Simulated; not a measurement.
# NiCa, PBE: a self-consistent calculation at fixed positions

Program: an electronic-structure code (development build), plane waves with its own PAW datasets. The cell is a known structure type with other elements put in, then strained and with its atoms displaced. It was generated, and needn't be a real material.

## Input

Lengths are in Å, energies in eV and positions fractional. Keys for the starting density, mixing and convergence are left out.

```yaml
crystal:
  lattice:
    - [3.447848, -0.002566, -0.002739]
    - [-0.002566, 3.438998, -0.000548]
    - [-0.002739, -0.000548, 3.440757]
  atoms:
    - { symbol: Ni, position: [0.92209, 0.951466, 0.96081] }
    - { symbol: Ca, position: [0.514157, 0.544945, 0.503789] }
kpoints:
  mp_grid: { grid: [5, 5, 5], shift: [0.0, 0.0, 0.5] }
magnetization:
  spin_polarized: false
scf:
  occupations: { method: fermi_dirac }
  lower_state_search: "off"
hamiltonian:
  pseudopotentials: { kind: paw }
  xc: pbe
basis:
  ecutwfc: 420
```

## Result

- Free energy: -7656.2383 eV per cell, -3828.1192 eV per atom (its zero depends on the PAW datasets)
- Energy extrapolated to zero smearing: -7656.2212 eV per cell
- Valence electrons: 28
- k-points at the start of the run: 63
- Spin: not polarised

Electrons near each atom are the smooth valence density's integral over a sphere (radii in Å: Ni 1.38, Ca 1.40). The spheres may overlap, only waves up to 11 Å⁻¹ are summed, and the values aren't ionic charges.

| Atom | Electrons |
|---|---|
| Ni 1 | 17.39 |
| Ca 2 | 8.63 |

Long-wave Fourier components of the smooth valence density, as its integral over the cell times exp(-iG·r), in electrons:

| h k l | d, Å | Re | Im |
|---|---|---|---|
| 1 0 0 | 3.448 | 6.55 | 7.41 |
| 0 0 1 | 3.441 | 7.83 | 3.70 |
| 0 1 0 | 3.439 | 7.82 | 6.13 |
| 1 0 -1 | 2.437 | 16.4 | 2.63 |
| 1 -1 0 | 2.437 | 16.5 | 3.12 |
| 1 0 1 | 2.433 | 13.5 | 7.63 |
| 1 1 0 | 2.433 | 12.7 | 6.99 |
| 0 1 -1 | 2.433 | 16.5 | -0.46 |
| 0 1 1 | 2.432 | 14.7 | 4.98 |
| 1 -1 -1 | 1.989 | 6.90 | -1.42 |
| 1 1 -1 | 1.988 | 5.51 | 6.66 |
| 1 -1 1 | 1.988 | 5.93 | 3.75 |
| 1 1 1 | 1.985 | 1.91 | 10.3 |
| 2 0 0 | 1.724 | 7.84 | 7.16 |

This state isn't known to be the ground state.
